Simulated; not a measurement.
# F4Br4Sn4, r2SCAN: a self-consistent calculation at fixed positions

Program: an electronic-structure code (development build), plane waves with its own PAW datasets. The cell is a known structure type with other elements put in, then strained and with its atoms displaced. It was generated, and needn't be a real material.

## Input

Lengths are in Å, energies in eV and positions fractional. Keys for the starting density, mixing and convergence are left out.

```yaml
crystal:
  lattice:
    - [5.977728, 0.129383, -0.079653]
    - [0.09219, 4.406775, 0.0485]
    - [-0.131793, 0.112623, 10.082175]
  atoms:
    - { symbol: F, position: [0.403522, 0.257158, 0.522812] }
    - { symbol: F, position: [0.093923, 0.751421, 0.016269] }
    - { symbol: F, position: [0.905013, 0.232731, 0.986116] }
    - { symbol: F, position: [0.589939, 0.758195, 0.482287] }
    - { symbol: Br, position: [0.393447, 0.247528, 0.868692] }
    - { symbol: Br, position: [0.10279, 0.74535, 0.361145] }
    - { symbol: Br, position: [0.894354, 0.247518, 0.636171] }
    - { symbol: Br, position: [0.608231, 0.753546, 0.138339] }
    - { symbol: Sn, position: [0.220454, 0.251296, 0.092249] }
    - { symbol: Sn, position: [0.287404, 0.739885, 0.586964] }
    - { symbol: Sn, position: [0.718277, 0.257129, 0.41427] }
    - { symbol: Sn, position: [0.789996, 0.747994, 0.913944] }
kpoints:
  mp_grid: { grid: [3, 4, 2], shift: [0.5, 0.0, 0.5] }
magnetization:
  spin_polarized: false
scf:
  occupations: { method: fermi_dirac, width: 0.0829 }
  lower_state_search: "off"
hamiltonian:
  pseudopotentials: { kind: paw }
  xc: r2scan
basis:
  ecutwfc: 500
```

## Result

- Free energy: -38571.9216 eV per cell, -3214.3268 eV per atom (its zero depends on the PAW datasets)
- Energy extrapolated to zero smearing: -38571.9216 eV per cell
- Valence electrons: 112
- k-points at the start of the run: 12
- Spin: not polarised

Electrons near each atom are the smooth valence density's integral over a sphere (radii in Å: F 0.96, Br 1.40, Sn 1.40). The spheres may overlap, only waves up to 11 Å⁻¹ are summed, and the values aren't ionic charges.

| Atom | Electrons |
|---|---|
| F 1 | 6.74 |
| F 2 | 6.76 |
| F 3 | 6.75 |
| F 4 | 6.75 |
| Br 5 | 6.18 |
| Br 6 | 6.18 |
| Br 7 | 6.20 |
| Br 8 | 6.18 |
| Sn 9 | 12.08 |
| Sn 10 | 12.10 |
| Sn 11 | 12.08 |
| Sn 12 | 12.12 |

Long-wave Fourier components of the smooth valence density, as its integral over the cell times exp(-iG·r), in electrons:

| h k l | d, Å | Re | Im |
|---|---|---|---|
| 0 0 1 | 10.078 | -0.03 | -0.48 |
| 1 0 0 | 5.972 | 0.07 | -0.14 |
| 1 0 -1 | 5.200 | 18.7 | 0.21 |
| 1 0 1 | 5.078 | 18.7 | -0.08 |
| 0 0 2 | 5.039 | 41.9 | -1.00 |
| 0 1 0 | 4.403 | -0.44 | 0.02 |
| 0 1 1 | 4.069 | -3.64 | 0.15 |
| 0 1 -1 | 4.001 | 6.79 | 0.19 |
| 1 0 -2 | 3.904 | 26.4 | -0.36 |
| 1 0 2 | 3.801 | -26.6 | 1.38 |
| 1 1 0 | 3.619 | 0.49 | 1.14 |
| 1 -1 0 | 3.473 | 0.62 | 0.61 |
| 1 1 1 | 3.409 | -22.7 | 1.39 |
| 1 1 -1 | 3.403 | -21.5 | 0.34 |

This state isn't known to be the ground state.
